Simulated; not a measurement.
# PSiO4, a composed functional: a self-consistent calculation at fixed positions

Program: an electronic-structure code (development build), plane waves with its own PAW datasets. The cell is a known structure type with other elements put in, at an estimated volume. It was generated, and needn't be a real material.

## Input

Lengths are in Å, energies in eV and positions fractional. Keys for the starting density, mixing and convergence are left out.

```yaml
crystal:
  lattice:
    - [0.0, 4.600783, 0.0]
    - [4.600783, 0.0, 0.0]
    - [2.300391, 2.300391, -3.525992]
  atoms:
    - { symbol: P, position: [0.0, 0.0, 0.0] }
    - { symbol: Si, position: [0.75, 0.25, 0.5] }
    - { symbol: O, position: [0.391, 0.269, 0.738] }
    - { symbol: O, position: [0.731, 0.129, 0.262] }
    - { symbol: O, position: [0.871, 0.993, 0.738] }
    - { symbol: O, position: [0.007, 0.609, 0.262] }
kpoints:
  mp_grid: { grid: [5, 5, 5], shift: [0.0, 0.0, 0.0] }
magnetization:
  spin_polarized: false
scf:
  occupations: { method: fermi_dirac, width: 0.1459 }
  lower_state_search: "off"
hamiltonian:
  pseudopotentials: { kind: paw }
  xc: { exchange: slater, correlation: pbe }
basis:
  ecutwfc: 420
```

## Result

- Free energy: -3494.7568 eV per cell, -582.4595 eV per atom (its zero depends on the PAW datasets)
- Energy extrapolated to zero smearing: -3494.6872 eV per cell
- Valence electrons: 33
- k-points at the start of the run: 21
- Spin: not polarised

Electrons near each atom are the smooth valence density's integral over a sphere (radii in Å: P 1.39, Si 1.40, O 0.95). The spheres may overlap, only waves up to 11 Å⁻¹ are summed, and the values aren't ionic charges.

| Atom | Electrons |
|---|---|
| P 1 | 7.89 |
| Si 2 | 9.27 |
| O 3 | 5.98 |
| O 4 | 5.98 |
| O 5 | 5.98 |
| O 6 | 5.98 |

Long-wave Fourier components of the smooth valence density, as its integral over the cell times exp(-iG·r), in electrons:

| h k l | d, Å | Re | Im |
|---|---|---|---|
| 0 1 1 | 3.853 | 6.29 | 6.85 |
| 1 0 1 | 3.853 | 6.29 | -6.85 |
| 0 1 0 | 3.853 | 6.29 | -6.85 |
| 1 0 0 | 3.853 | 6.29 | 6.85 |
| 0 0 1 | 3.526 | -0.83 | 0.00 |
| 1 -1 0 | 3.253 | -0.16 | 0.00 |
| 1 1 1 | 3.253 | -0.16 | 0.00 |
| 1 1 2 | 2.391 | 1.28 | -11.3 |
| 1 1 0 | 2.391 | 1.28 | 11.3 |
| 1 -1 1 | 2.391 | 1.28 | 11.3 |
| 1 -1 -1 | 2.391 | 1.28 | -11.3 |
| 0 2 1 | 2.300 | -7.13 | 0.00 |
| 2 0 1 | 2.300 | -7.13 | 0.00 |
| 0 1 2 | 2.093 | -2.55 | 2.70 |

This state isn't known to be the ground state.
